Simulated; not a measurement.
# N2Ti2I2, PBE: a self-consistent calculation at fixed positions

Program: an electronic-structure code (development build), plane waves with its own PAW datasets. The cell is strained, with displaced atoms. It was generated, and needn't be a real material.

## Input

Lengths are in Å, energies in eV and positions fractional. Keys for the starting density, mixing and convergence are left out.

```yaml
crystal:
  lattice:
    - [3.835008, -0.004042, -0.077636]
    - [-0.003605, 3.685566, -0.010552]
    - [-0.17641, -0.026882, 8.893933]
  atoms:
    - { symbol: "N", position: [0.012208, 0.979126, 0.9711] }
    - { symbol: "N", position: [0.517267, 0.505544, 0.029705] }
    - { symbol: Ti, position: [0.990287, 0.513702, 0.073419] }
    - { symbol: Ti, position: [0.492284, 0.998956, 0.927245] }
    - { symbol: I, position: [0.001373, 0.995028, 0.314771] }
    - { symbol: I, position: [0.507229, 0.504275, 0.686813] }
kpoints:
  mp_grid: { grid: [5, 5, 2], shift: [0.5, 0.0, 0.5] }
magnetization:
  spin_polarized: false
scf:
  occupations: { method: fermi_dirac }
  lower_state_search: "off"
hamiltonian:
  pseudopotentials: { kind: paw }
  xc: pbe
basis:
  ecutwfc: 420
```

## Result

- Free energy: -20799.7487 eV per cell, -3466.6248 eV per atom (its zero depends on the PAW datasets)
- Energy extrapolated to zero smearing: -20799.7459 eV per cell
- Valence electrons: 68
- k-points at the start of the run: 25
- Spin: not polarised

Electrons near each atom are the smooth valence density's integral over a sphere (radii in Å: N 1.02, Ti 1.40, I 1.40). The spheres may overlap, only waves up to 11 Å⁻¹ are summed, and the values aren't ionic charges.

| Atom | Electrons |
|---|---|
| N 1 | 5.03 |
| N 2 | 5.04 |
| Ti 3 | 11.68 |
| Ti 4 | 11.58 |
| I 5 | 15.13 |
| I 6 | 15.13 |

Long-wave Fourier components of the smooth valence density, as its integral over the cell times exp(-iG·r), in electrons:

| h k l | d, Å | Re | Im |
|---|---|---|---|
| 0 0 1 | 8.888 | 17.0 | -0.01 |
| 0 0 2 | 4.444 | 0.82 | 0.10 |
| 1 0 0 | 3.833 | 0.03 | 0.70 |
| 0 1 0 | 3.686 | -0.01 | 2.14 |
| 1 0 -1 | 3.572 | -0.07 | 27.1 |
| 1 0 1 | 3.469 | -0.14 | -26.4 |
| 0 1 -1 | 3.412 | -0.35 | 13.3 |
| 0 1 1 | 3.397 | 0.16 | -11.2 |
| 0 0 3 | 2.963 | 27.3 | -0.35 |
| 1 0 -2 | 2.962 | -1.13 | -5.50 |
| 1 0 2 | 2.847 | 1.31 | 5.06 |
| 0 1 -2 | 2.845 | -0.10 | -26.7 |
| 0 1 2 | 2.829 | 0.47 | 27.7 |
| 1 -1 0 | 2.659 | 11.3 | -2.68 |

This state isn't known to be the ground state.
